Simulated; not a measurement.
# Br2F2Hf2, PBE: a self-consistent calculation at fixed positions

Program: an electronic-structure code (development build), plane waves with its own PAW datasets. The cell is a known structure type with other elements put in, then strained and with its atoms displaced. It was generated, and needn't be a real material.

## Input

Lengths are in Å, energies in eV and positions fractional. Keys for the starting density, mixing and convergence are left out.

```yaml
crystal:
  lattice:
    - [4.158039, 0.002562, 0.00032]
    - [0.002216, 3.599095, 0.001072]
    - [0.000673, 0.002602, 8.735358]
  atoms:
    - { symbol: Br, position: [0.268598, 0.295532, 0.305277] }
    - { symbol: Br, position: [0.82492, 0.785148, 0.669828] }
    - { symbol: F, position: [0.212123, 0.265694, 0.931057] }
    - { symbol: F, position: [0.734689, 0.781013, 0.035818] }
    - { symbol: Hf, position: [0.255179, 0.754902, 0.074401] }
    - { symbol: Hf, position: [0.778077, 0.199578, 0.886924] }
kpoints:
  mp_grid: { grid: [4, 5, 2], shift: [0.5, 0.0, 0.5] }
magnetization:
  spin_polarized: false
scf:
  occupations: { method: fermi_dirac }
  lower_state_search: "off"
hamiltonian:
  pseudopotentials: { kind: paw }
  xc: pbe
basis:
  ecutwfc: 420
```

## Result

- Free energy: -38626.1344 eV per cell, -6437.6891 eV per atom (its zero depends on the PAW datasets)
- Energy extrapolated to zero smearing: -38626.0853 eV per cell
- Valence electrons: 80
- k-points at the start of the run: 20
- Spin: not polarised

Electrons near each atom are the smooth valence density's integral over a sphere (radii in Å: Br 1.40, F 0.96, Hf 1.40). The spheres may overlap, only waves up to 11 Å⁻¹ are summed, and the values aren't ionic charges.

| Atom | Electrons |
|---|---|
| Br 1 | 6.13 |
| Br 2 | 6.21 |
| F 3 | 6.90 |
| F 4 | 6.87 |
| Hf 5 | 24.33 |
| Hf 6 | 24.68 |

Long-wave Fourier components of the smooth valence density, as its integral over the cell times exp(-iG·r), in electrons:

| h k l | d, Å | Re | Im |
|---|---|---|---|
| 0 0 1 | 8.735 | 47.9 | 5.84 |
| 0 0 2 | 4.368 | 19.1 | 4.99 |
| 1 0 0 | 4.158 | 5.26 | -0.62 |
| 1 0 1 | 3.755 | -22.6 | 2.57 |
| 1 0 -1 | 3.754 | 26.7 | -8.05 |
| 0 1 0 | 3.599 | 6.97 | 0.97 |
| 0 1 1 | 3.328 | 22.7 | 7.67 |
| 0 1 -1 | 3.327 | -11.8 | -1.64 |
| 1 0 2 | 3.012 | -20.9 | -2.11 |
| 1 0 -2 | 3.011 | 20.8 | -9.02 |
| 0 0 3 | 2.912 | 4.36 | 0.66 |
| 0 1 2 | 2.778 | 40.2 | 12.2 |
| 0 1 -2 | 2.777 | -36.3 | 6.17 |
| 1 1 0 | 2.723 | 18.5 | 3.47 |

This state isn't known to be the ground state.
